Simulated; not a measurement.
# Fe4P2O10, PBE +U: a self-consistent calculation at fixed positions

Program: an electronic-structure code (development build), plane waves with its own PAW datasets. The cell is strained, with displaced atoms. It was generated, and needn't be a real material.

## Input

Lengths are in Å, energies in eV and positions fractional. Keys for the starting density, mixing and convergence are left out.

```yaml
crystal:
  lattice:
    - [0.043746, 5.487131, -0.086906]
    - [5.560748, 0.043746, -0.023818]
    - [2.830049, 2.86688, -6.370589]
  atoms:
    - { symbol: Fe, position: [0.503776, 0.505948, 0.998213] }
    - { symbol: Fe, position: [0.509594, 0.989135, 0.498049] }
    - { symbol: Fe, position: [0.001337, 0.500033, 0.000581] }
    - { symbol: Fe, position: [0.505213, 0.496878, 0.50193] }
    - { symbol: P, position: [0.870095, 0.128888, 0.755559] }
    - { symbol: P, position: [0.122022, 0.873653, 0.251465] }
    - { symbol: O, position: [0.306079, 0.808644, 0.38756] }
    - { symbol: O, position: [0.818806, 0.81377, 0.880315] }
    - { symbol: O, position: [0.810182, 0.817366, 0.382558] }
    - { symbol: O, position: [0.806448, 0.30056, 0.887435] }
    - { symbol: O, position: [0.692374, 0.188058, 0.614524] }
    - { symbol: O, position: [0.18913, 0.698541, 0.118577] }
    - { symbol: O, position: [0.183242, 0.181306, 0.61782] }
    - { symbol: O, position: [0.197861, 0.192376, 0.110784] }
    - { symbol: O, position: [0.623441, 0.376449, 0.247226] }
    - { symbol: O, position: [0.376746, 0.629809, 0.746504] }
kpoints:
  mp_grid: { grid: [4, 4, 3], shift: [0.5, 0.5, 0.0] }
magnetization:
  spin_polarized: true
scf:
  occupations: { method: gaussian, width: 0.0322 }
hamiltonian:
  pseudopotentials: { kind: paw }
  xc: pbe
  hubbard: { projectors: atomic, sites: [{ species: Fe, l: d, u_eff: 1.58 }] }
basis:
  ecutwfc: 420
```

## Result

- Free energy: -25105.6344 eV per cell, -1569.1022 eV per atom (its zero depends on the PAW datasets)
- Energy extrapolated to zero smearing: -25105.6344 eV per cell
- Valence electrons: 134
- k-points at the start of the run: 24
- Spin: collinear
- Total spin moment of the cell: about 0.0 μB

Electrons near each atom are the smooth valence density's integral over a sphere (radii in Å: Fe 1.40, P 1.39, O 0.95). The spheres may overlap, only waves up to 11 Å⁻¹ are summed, and the values aren't ionic charges. The spin moments are the program's own, from other spheres that don't overlap.

| Atom | Electrons | Spin moment, μB |
|---|---|---|
| Fe 1 | 15.39 | -3.65 |
| Fe 2 | 15.52 | 3.60 |
| Fe 3 | 15.42 | -3.64 |
| Fe 4 | 15.35 | 3.62 |
| P 5 | 8.48 | 0.00 |
| P 6 | 8.32 | 0.00 |
| O 7 | 5.79 | 0.08 |
| O 8 | 5.85 | -0.08 |
| O 9 | 5.91 | 0.08 |
| O 10 | 5.87 | -0.07 |
| O 11 | 5.80 | 0.08 |
| O 12 | 5.85 | -0.07 |
| O 13 | 5.86 | 0.07 |
| O 14 | 5.81 | -0.08 |
| O 15 | 5.64 | -0.03 |
| O 16 | 5.66 | 0.02 |

Long-wave Fourier components of the smooth valence density, as its integral over the cell times exp(-iG·r), in electrons:

| h k l | d, Å | Re | Im |
|---|---|---|---|
| 0 0 1 | 6.313 | 0.08 | 0.26 |
| 0 1 1 | 5.104 | -23.1 | -0.76 |
| 1 0 1 | 5.090 | 23.1 | -0.90 |
| 0 1 0 | 5.073 | -21.6 | 1.25 |
| 1 0 0 | 4.973 | -22.4 | 1.45 |
| 1 1 1 | 3.936 | 0.22 | 0.69 |
| 1 -1 0 | 3.874 | 0.05 | 1.00 |
| 1 0 2 | 3.391 | -36.5 | 1.20 |
| 1 1 2 | 3.384 | -14.1 | -1.38 |
| 0 1 2 | 3.369 | -35.8 | 1.09 |
| 0 1 -1 | 3.342 | -36.3 | -0.85 |
| 1 -1 1 | 3.327 | -13.3 | -0.75 |
| 1 1 0 | 3.297 | 14.2 | -0.47 |
| 1 0 -1 | 3.289 | 35.8 | -0.97 |

This state isn't known to be the ground state.
